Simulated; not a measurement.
# Sc2Ag2, PBE: a self-consistent calculation at fixed positions

Program: an electronic-structure code (development build), plane waves with its own PAW datasets. The cell is strained, with displaced atoms. It was generated, and needn't be a real material.

## Input

Lengths are in Å, energies in eV and positions fractional. Keys for the starting density, mixing and convergence are left out.

```yaml
crystal:
  lattice:
    - [6.866898, -0.047329, 0.042855]
    - [-0.023665, 3.422132, -0.012898]
    - [0.021428, -0.012898, 3.379381]
  atoms:
    - { symbol: Sc, position: [0.250157, 0.505447, 0.501257] }
    - { symbol: Sc, position: [0.7542, 0.48341, 0.510082] }
    - { symbol: Ag, position: [0.988186, 0.013348, 0.024109] }
    - { symbol: Ag, position: [0.486145, 0.013633, 0.979684] }
kpoints:
  mp_grid: { grid: [3, 5, 5], shift: [0.5, 0.5, 0.5] }
magnetization:
  spin_polarized: false
scf:
  occupations: { method: fermi_dirac }
  lower_state_search: "off"
hamiltonian:
  pseudopotentials: { kind: paw }
  xc: pbe
basis:
  ecutwfc: 420
```

## Result

- Free energy: -19453.7989 eV per cell, -4863.4497 eV per atom (its zero depends on the PAW datasets)
- Energy extrapolated to zero smearing: -19453.7141 eV per cell
- Valence electrons: 60
- k-points at the start of the run: 38
- Spin: not polarised

Electrons near each atom are the smooth valence density's integral over a sphere (radii in Å: Sc 1.40, Ag 1.40). The spheres may overlap, only waves up to 11 Å⁻¹ are summed, and the values aren't ionic charges.

| Atom | Electrons |
|---|---|
| Sc 1 | 9.48 |
| Sc 2 | 9.48 |
| Ag 3 | 18.20 |
| Ag 4 | 18.18 |

Long-wave Fourier components of the smooth valence density, as its integral over the cell times exp(-iG·r), in electrons:

| h k l | d, Å | Re | Im |
|---|---|---|---|
| 1 0 0 | 6.866 | 0.26 | -0.23 |
| 2 0 0 | 3.433 | 13.3 | 4.85 |
| 0 1 0 | 3.422 | 13.6 | -2.84 |
| 0 0 1 | 3.379 | 13.3 | 0.17 |
| 1 -1 0 | 3.079 | -1.02 | -0.13 |
| 1 0 1 | 3.047 | -0.26 | -3.69 |
| 1 1 0 | 3.046 | 0.71 | -0.13 |
| 1 0 -1 | 3.017 | -0.13 | 3.37 |
| 2 -1 0 | 2.440 | 30.6 | 4.48 |
| 2 0 1 | 2.423 | 30.6 | 2.43 |
| 0 1 -1 | 2.413 | 30.6 | -0.78 |
| 2 1 0 | 2.407 | 30.8 | 1.66 |
| 0 1 1 | 2.395 | 30.4 | -1.98 |
| 2 0 -1 | 2.393 | 30.2 | 3.61 |

This state isn't known to be the ground state.
